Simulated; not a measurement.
# SrFeO2, PBE +U: a self-consistent calculation at fixed positions

Program: an electronic-structure code (development build), plane waves with its own PAW datasets. The cell is strained, with displaced atoms. It was generated, and needn't be a real material.

## Input

Lengths are in Å, energies in eV and positions fractional. Keys for the starting density, mixing and convergence are left out.

```yaml
crystal:
  lattice:
    - [3.938383, 0.051896, 0.078042]
    - [0.051896, 3.898079, 0.108902]
    - [0.067947, 0.094815, 3.487734]
  atoms:
    - { symbol: Sr, position: [0.543696, 0.481266, 0.543043] }
    - { symbol: Fe, position: [0.97803, 0.980748, 0.016709] }
    - { symbol: O, position: [0.4655, 0.016812, 0.057717] }
    - { symbol: O, position: [0.008358, 0.481302, 0.001346] }
kpoints:
  mp_grid: { grid: [5, 5, 5], shift: [0.0, 0.5, 0.5] }
magnetization:
  spin_polarized: true
scf:
  occupations: { method: cold, width: 0.1141 }
hamiltonian:
  pseudopotentials: { kind: paw }
  xc: pbe
  hubbard:
    projectors: all-electron-ortho-atomic
    sites: [{ species: Fe, l: d, u_eff: 5.9 }]
basis:
  ecutwfc: 420
```

## Result

- Free energy: -9159.8252 eV per cell, -2289.9563 eV per atom (its zero depends on the PAW datasets)
- Energy extrapolated to zero smearing: -9159.8251 eV per cell
- Valence electrons: 38
- k-points at the start of the run: 63
- Spin: collinear
- Total spin moment of the cell: about 4.0 μB

Electrons near each atom are the smooth valence density's integral over a sphere (radii in Å: Sr 1.40, Fe 1.40, O 0.95). The spheres may overlap, only waves up to 11 Å⁻¹ are summed, and the values aren't ionic charges. The spin moments are the program's own, from other spheres that don't overlap.

| Atom | Electrons | Spin moment, μB |
|---|---|---|
| Sr 1 | 8.19 | 0.00 |
| Fe 2 | 15.89 | 3.29 |
| O 3 | 5.73 | 0.10 |
| O 4 | 5.75 | 0.10 |

Eigenvalues of the Hubbard occupation matrices (spin up; spin down):

- Fe 2 3d: 0.96 0.98 1.00 1.00 1.00; 0.04 0.05 0.08 0.19 0.91

Long-wave Fourier components of the smooth valence density, as its integral over the cell times exp(-iG·r), in electrons:

| h k l | d, Å | Re | Im |
|---|---|---|---|
| 1 0 0 | 3.935 | 6.83 | 2.03 |
| 0 1 0 | 3.893 | 6.57 | -0.33 |
| 0 0 1 | 3.482 | 16.4 | -1.61 |
| 1 1 0 | 2.803 | 6.10 | 1.35 |
| 1 -1 0 | 2.734 | 6.32 | -2.04 |
| 0 1 1 | 2.668 | 14.0 | -2.79 |
| 1 0 1 | 2.659 | 13.9 | -1.33 |
| 1 0 -1 | 2.560 | 14.3 | 0.06 |
| 0 1 -1 | 2.528 | 13.2 | 4.18 |
| 1 1 1 | 2.257 | -0.50 | 3.39 |
| 1 -1 -1 | 2.162 | 0.26 | -0.14 |
| 1 -1 1 | 2.138 | 0.17 | 1.60 |
| 1 1 -1 | 2.116 | -0.55 | 1.14 |
| 2 0 0 | 1.968 | 15.6 | 2.09 |

This state isn't known to be the ground state.
